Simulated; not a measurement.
# Tb2Pt4, PBEsol: a self-consistent calculation at fixed positions

Program: an electronic-structure code (development build), plane waves with its own PAW datasets. The cell is strained, with displaced atoms. It was generated, and needn't be a real material.

## Input

Lengths are in Å, energies in eV and positions fractional. Keys for the starting density, mixing and convergence are left out.

```yaml
crystal:
  lattice:
    - [-0.027718, 3.705058, 3.769509]
    - [4.051981, -0.160834, 3.902625]
    - [3.938186, 3.724378, -0.047038]
  atoms:
    - { symbol: Tb, position: [0.02064, 0.996374, 0.017626] }
    - { symbol: Tb, position: [0.295555, 0.308098, 0.172822] }
    - { symbol: Pt, position: [0.710341, 0.659824, 0.597377] }
    - { symbol: Pt, position: [0.110092, 0.615143, 0.64772] }
    - { symbol: Pt, position: [0.62701, 0.639272, 0.099223] }
    - { symbol: Pt, position: [0.5499, 0.054918, 0.716763] }
kpoints:
  mp_grid: { grid: [4, 4, 4], shift: [0.5, 0.5, 0.0] }
magnetization:
  spin_polarized: false
scf:
  occupations: { method: gaussian, width: 0.2576 }
  lower_state_search: "off"
hamiltonian:
  pseudopotentials: { kind: paw }
  xc: pbesol
basis:
  ecutwfc: 420
```

## Result

- Free energy: -69199.5595 eV per cell, -11533.2599 eV per atom (its zero depends on the PAW datasets)
- Energy extrapolated to zero smearing: -69198.6842 eV per cell
- Valence electrons: 110
- k-points at the start of the run: 32
- Spin: not polarised

Electrons near each atom are the smooth valence density's integral over a sphere (radii in Å: Tb 1.40, Pt 1.40). The spheres may overlap, only waves up to 11 Å⁻¹ are summed, and the values aren't ionic charges.

| Atom | Electrons |
|---|---|
| Tb 1 | 17.06 |
| Tb 2 | 16.96 |
| Pt 3 | 17.75 |
| Pt 4 | 17.48 |
| Pt 5 | 17.41 |
| Pt 6 | 17.60 |

Long-wave Fourier components of the smooth valence density, as the integral over the cell of the density times exp(-iG·r), in electrons:

| h k l | d, Å | Re | Im |
|---|---|---|---|
| 0 1 0 | 4.644 | -4.62 | 14.2 |
| 0 0 1 | 4.470 | 10.0 | 10.4 |
| 1 0 0 | 4.433 | -5.53 | 3.08 |
| 1 1 1 | 4.390 | 5.20 | -19.1 |
| 0 1 1 | 4.006 | -0.70 | -2.99 |
| 1 1 0 | 3.856 | -20.0 | 5.25 |
| 1 0 1 | 3.790 | -7.29 | -5.21 |
| 1 2 1 | 2.807 | 26.2 | -7.10 |
| 1 -1 0 | 2.804 | 21.3 | -3.90 |
| 0 1 -1 | 2.768 | 22.0 | -14.6 |
| 1 0 -1 | 2.750 | 11.5 | -6.30 |
| 1 1 2 | 2.706 | 20.9 | -2.06 |
| 2 1 1 | 2.642 | 21.6 | 6.72 |
| 0 2 1 | 2.445 | 23.7 | 20.8 |

This state isn't known to be the ground state. Spin polarisation was switched off, and a magnetic state may lie much lower.
